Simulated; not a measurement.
# Na2Au2O4, a composed functional: a self-consistent calculation at fixed positions

Program: an electronic-structure code (development build), plane waves with its own PAW datasets. The cell is strained, with displaced atoms. It was generated, and needn't be a real material.

## Input

Lengths are in Å, energies in eV and positions fractional. Keys for the starting density, mixing and convergence are left out.

```yaml
crystal:
  lattice:
    - [3.897063, 0.040838, 0.027695]
    - [1.888919, -5.623154, -0.133194]
    - [-0.040416, -0.147003, -5.921561]
  atoms:
    - { symbol: Na, position: [0.356917, 0.3728, 0.758201] }
    - { symbol: Na, position: [0.680864, 0.606274, 0.276091] }
    - { symbol: Au, position: [0.970542, 0.044029, 0.718702] }
    - { symbol: Au, position: [0.987539, 0.979986, 0.238388] }
    - { symbol: O, position: [0.137028, 0.742976, 0.032283] }
    - { symbol: O, position: [0.863177, 0.254661, 0.517993] }
    - { symbol: O, position: [0.887114, 0.204001, 0.020047] }
    - { symbol: O, position: [0.161807, 0.789233, 0.511457] }
kpoints:
  mp_grid: { grid: [4, 2, 2], shift: [0, 0, 0] }
magnetization:
  spin_polarized: false
scf:
  occupations: { method: fermi_dirac }
hamiltonian:
  pseudopotentials: { kind: paw }
  xc:
    exchange: pbe
    correlation: pbe
    exx: { coeff: 0.158, omega: 0.133 }
basis:
  ecutwfc: 420
```

## Result

The hybrid ran on the mesh above. Its free energy and density were then corrected to a 5×3×3 mesh, by adding the change that a PBE run showed between the two meshes.

- Free energy: -31535.2553 eV per cell, -3941.9069 eV per atom (its zero depends on the PAW datasets)
- Valence electrons: 80
- k-points at the start of the run: 12
- Spin: not polarised

Electrons near each atom are the smooth valence density's integral over a sphere (radii in Å: Na 1.40, Au 1.40, O 0.95). The spheres may overlap, only waves up to 11 Å⁻¹ are summed, and the values aren't ionic charges.

| Atom | Electrons |
|---|---|
| Na 1 | 8.32 |
| Na 2 | 8.29 |
| Au 3 | 18.91 |
| Au 4 | 18.83 |
| O 5 | 5.64 |
| O 6 | 5.99 |
| O 7 | 5.83 |
| O 8 | 5.73 |

Long-wave Fourier components of the smooth valence density, as its integral over the cell times exp(-iG·r), in electrons:

| h k l | d, Å | Re | Im |
|---|---|---|---|
| 0 0 1 | 5.915 | -2.96 | -1.02 |
| 0 1 0 | 5.637 | 22.3 | -3.02 |
| 0 1 1 | 4.188 | 15.3 | 0.03 |
| 0 1 -1 | 3.982 | -16.7 | 0.25 |
| 1 0 0 | 3.706 | 32.0 | 3.45 |
| 1 1 0 | 3.659 | 39.9 | 0.48 |
| 1 0 -1 | 3.183 | -9.91 | 0.65 |
| 1 1 1 | 3.118 | -11.0 | 4.34 |
| 1 1 -1 | 3.106 | 7.25 | 3.85 |
| 1 0 1 | 3.100 | 9.48 | -3.92 |
| 0 0 2 | 2.958 | -17.5 | -7.82 |
| 0 2 0 | 2.819 | 5.16 | -3.30 |
| 1 -1 0 | 2.733 | 20.9 | 2.85 |
| 1 2 0 | 2.678 | 22.2 | -0.21 |

This state isn't known to be the ground state.
